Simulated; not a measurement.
# Fe2I4, PBEsol with spin-orbit coupling: a self-consistent calculation at fixed positions

Program: an electronic-structure code (development build), plane waves with its own PAW datasets. The cell is a known structure type with other elements put in, at an estimated volume. It was generated, and needn't be a real material.

## Input

Lengths are in Å, energies in eV and positions fractional. Keys for the starting density, mixing and convergence are left out.

```yaml
crystal:
  lattice:
    - [0.0, 7.07951839, 0.0]
    - [-2.04368203, 3.53975919, 6.60585059]
    - [2.04368203, 3.53975919, 6.60585059]
  atoms:
    - { symbol: Fe, position: [0.0, 0.0, 0.0], spin: 4, spin_axis: [0.0, 1.0, 0.0] }
    - { symbol: Fe, position: [0.5, 0.5, 0.5], spin: 4, spin_axis: [0.0, 1.0, 0.0] }
    - { symbol: I, position: [0.20875, 0.12465, 0.12455] }
    - { symbol: I, position: [0.70875, 0.62465, 0.62455] }
    - { symbol: I, position: [0.29125, 0.37535, 0.37545] }
    - { symbol: I, position: [0.79125, 0.87535, 0.87545] }
kpoints:
  mp_grid: { grid: [3, 5, 5], shift: [0.5, 0.5, 0.5] }
magnetization:
  noncollinear: true
  spin_orbit: true
scf:
  occupations: { method: fermi_dirac }
hamiltonian:
  pseudopotentials: { kind: paw_fr }
  xc: pbesol
basis:
  ecutwfc: 420
```

## Result

- Free energy: -38639.2351 eV per cell, -6439.8725 eV per atom (its zero depends on the PAW datasets)
- Energy extrapolated to zero smearing: -38639.1185 eV per cell
- Valence electrons: 100
- k-points at the start of the run: 38
- Spin: spinor wavefunctions
- Total spin moment of the cell: about (0.0, 6.7, 4.3) μB

Electrons near each atom are the smooth valence density's integral over a sphere (radii in Å: Fe 1.40, I 1.40). The spheres may overlap, only waves up to 11 Å⁻¹ are summed, and the values aren't ionic charges. The spin moments are the program's own, under a smooth weight round each atom that overlaps its neighbours', so an atom can show some of a neighbour's spin and they needn't add up to the total.

| Atom | Electrons | Spin moment (x, y, z), μB |
|---|---|---|
| Fe 1 | 14.97 | 0.01, 2.72, 1.74 |
| Fe 2 | 14.97 | 0.01, 2.72, 1.74 |
| I 3 | 15.07 | 0.00, 0.10, 0.07 |
| I 4 | 15.07 | 0.00, 0.10, 0.07 |
| I 5 | 15.07 | 0.00, 0.10, 0.07 |
| I 6 | 15.07 | 0.00, 0.10, 0.07 |

Long-wave Fourier components of the smooth valence density, as its integral over the cell times exp(-iG·r), in electrons:

| h k l | d, Å | Re | Im |
|---|---|---|---|
| 0 1 1 | 6.606 | 29.6 | 0.00 |
| 1 1 0 | 3.540 | 1.56 | 0.00 |
| 1 0 1 | 3.540 | 1.58 | 0.00 |
| 2 1 1 | 3.540 | 1.58 | 0.00 |
| 0 2 2 | 3.303 | -19.9 | 0.00 |
| 1 0 -1 | 3.120 | 59.1 | 0.00 |
| 1 -1 0 | 3.120 | 59.1 | 0.00 |
| 1 2 1 | 3.120 | -13.2 | 0.00 |
| 1 1 2 | 3.120 | -13.2 | 0.00 |
| 2 0 0 | 3.120 | -13.2 | 0.00 |
| 2 2 2 | 3.120 | 59.1 | 0.00 |
| 1 -1 -2 | 2.415 | 36.3 | 0.00 |
| 1 -2 -1 | 2.415 | 36.3 | 0.00 |
| 1 3 2 | 2.415 | 35.7 | 0.00 |

This state isn't known to be the ground state.
